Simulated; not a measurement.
# SiAuSc, HSE06: a self-consistent calculation at fixed positions

Program: an electronic-structure code (development build), plane waves with its own PAW datasets. The cell is a known structure type with other elements put in, at an estimated volume. It was generated, and needn't be a real material.

## Input

Lengths are in Å, energies in eV and positions fractional. Keys for the starting density, mixing and convergence are left out.

```yaml
crystal:
  lattice:
    - [0.0, 2.997868, 2.997868]
    - [2.997868, 0.0, 2.997868]
    - [2.997868, 2.997868, 0.0]
  atoms:
    - { symbol: Si, position: [0.0, 0.0, 0.0] }
    - { symbol: Au, position: [0.75, 0.75, 0.75] }
    - { symbol: Sc, position: [0.5, 0.5, 0.5] }
kpoints:
  mp_grid: { grid: [3, 3, 3], shift: [0, 0, 0] }
magnetization:
  spin_polarized: false
scf:
  occupations: { method: fermi_dirac }
hamiltonian:
  pseudopotentials: { kind: paw }
  xc: hse06
basis:
  ecutwfc: 420
```

## Result

The hybrid ran on the mesh above. Its free energy and density were then corrected to a 5×5×5 mesh, by adding the change that a PBE run showed between the two meshes.

- Free energy: -15926.4746 eV per cell, -5308.8249 eV per atom (its zero depends on the PAW datasets)
- Valence electrons: 34
- k-points at the start of the run: 4
- Spin: not polarised

Electrons near each atom are the smooth valence density's integral over a sphere (radii in Å: Si 1.40, Au 1.40, Sc 1.40). The spheres may overlap, only waves up to 11 Å⁻¹ are summed, and the values aren't ionic charges.

| Atom | Electrons |
|---|---|
| Si 1 | 3.45 |
| Au 2 | 18.35 |
| Sc 3 | 9.78 |

Long-wave Fourier components of the smooth valence density, as the integral over the cell of the density times exp(-iG·r), in electrons:

| h k l | d, Å | Re | Im |
|---|---|---|---|
| 0 0 1 | 3.462 | -5.51 | 13.1 |
| 0 1 0 | 3.462 | -5.51 | 13.1 |
| 1 0 0 | 3.462 | -5.51 | 13.1 |
| 1 1 1 | 3.462 | -5.51 | -13.1 |
| 0 1 1 | 2.998 | -4.34 | 0.00 |
| 1 0 1 | 2.998 | -4.34 | 0.00 |
| 1 1 0 | 2.998 | -4.34 | 0.00 |
| 0 1 -1 | 2.120 | 12.1 | 0.00 |
| 1 0 -1 | 2.120 | 12.1 | 0.00 |
| 1 1 2 | 2.120 | 12.1 | 0.00 |
| 1 2 1 | 2.120 | 12.1 | 0.00 |
| 1 -1 0 | 2.120 | 12.1 | 0.00 |
| 2 1 1 | 2.120 | 12.1 | 0.00 |
| 0 1 2 | 1.808 | -3.61 | -5.68 |

This state isn't known to be the ground state.
